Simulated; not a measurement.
# SrCu4Si2, PBE: a self-consistent calculation at fixed positions

Program: an electronic-structure code (development build), plane waves with its own PAW datasets. The cell is a crystal's, with a point defect. It was generated, and needn't be a real material.

## Input

Lengths are in Å, energies in eV and positions fractional. Keys for the starting density, mixing and convergence are left out.

```yaml
crystal:
  lattice:
    - [4.230032, -0.003522, 0.017532]
    - [-2.118066, 3.650737, -0.0011]
    - [0.03289, -2.417068, 7.380104]
  atoms:
    - { symbol: Sr, position: [0.017867, 0.008074, 0.993154] }
    - { symbol: Cu, position: [0.159892, 0.303332, 0.425616] }
    - { symbol: Si, position: [0.865311, 0.686449, 0.565203] }
    - { symbol: Cu, position: [0.434028, 0.861396, 0.312748] }
    - { symbol: Cu, position: [0.552278, 0.133665, 0.696068] }
    - { symbol: Si, position: [0.228269, 0.512678, 0.755469] }
    - { symbol: Cu, position: [0.777792, 0.511486, 0.237581] }
kpoints:
  mp_grid: { grid: [5, 5, 3], shift: [0.0, 0.0, 0.0] }
magnetization:
  spin_polarized: false
scf:
  occupations: { method: fermi_dirac }
  lower_state_search: "off"
hamiltonian:
  pseudopotentials: { kind: paw }
  xc: pbe
basis:
  ecutwfc: 420
```

## Result

- Free energy: -31316.2264 eV per cell, -4473.7466 eV per atom (its zero depends on the PAW datasets)
- Energy extrapolated to zero smearing: -31316.1849 eV per cell
- Valence electrons: 94
- k-points at the start of the run: 38
- Spin: not polarised

Electrons near each atom are the smooth valence density's integral over a sphere (radii in Å: Sr 1.40, Cu 1.40, Si 1.40). The spheres may overlap, only waves up to 11 Å⁻¹ are summed, and the values aren't ionic charges.

| Atom | Electrons |
|---|---|
| Sr 1 | 8.17 |
| Cu 2 | 18.69 |
| Si 3 | 3.38 |
| Cu 4 | 18.57 |
| Cu 5 | 18.73 |
| Si 6 | 3.46 |
| Cu 7 | 18.62 |

Long-wave Fourier components of the smooth valence density, as its integral over the cell times exp(-iG·r), in electrons:

| h k l | d, Å | Re | Im |
|---|---|---|---|
| 0 0 1 | 7.385 | -22.0 | -20.9 |
| 0 0 2 | 3.692 | -24.6 | 11.0 |
| 1 0 0 | 3.614 | -11.1 | -0.13 |
| 1 -1 0 | 3.610 | -13.7 | -4.25 |
| 0 1 -1 | 3.598 | -13.6 | -5.87 |
| 1 -1 1 | 3.482 | 8.57 | -13.6 |
| 0 1 0 | 3.470 | 3.06 | -11.9 |
| 1 0 -1 | 3.463 | 7.65 | 18.1 |
| 1 0 1 | 3.065 | 6.68 | 5.39 |
| 1 -1 -1 | 3.048 | 2.59 | -8.43 |
| 0 1 -2 | 3.041 | 5.50 | -7.88 |
| 1 -1 2 | 2.830 | 9.48 | 26.0 |
| 0 1 1 | 2.823 | 15.6 | 26.2 |
| 1 0 -2 | 2.808 | 6.88 | -24.4 |

This state isn't known to be the ground state.
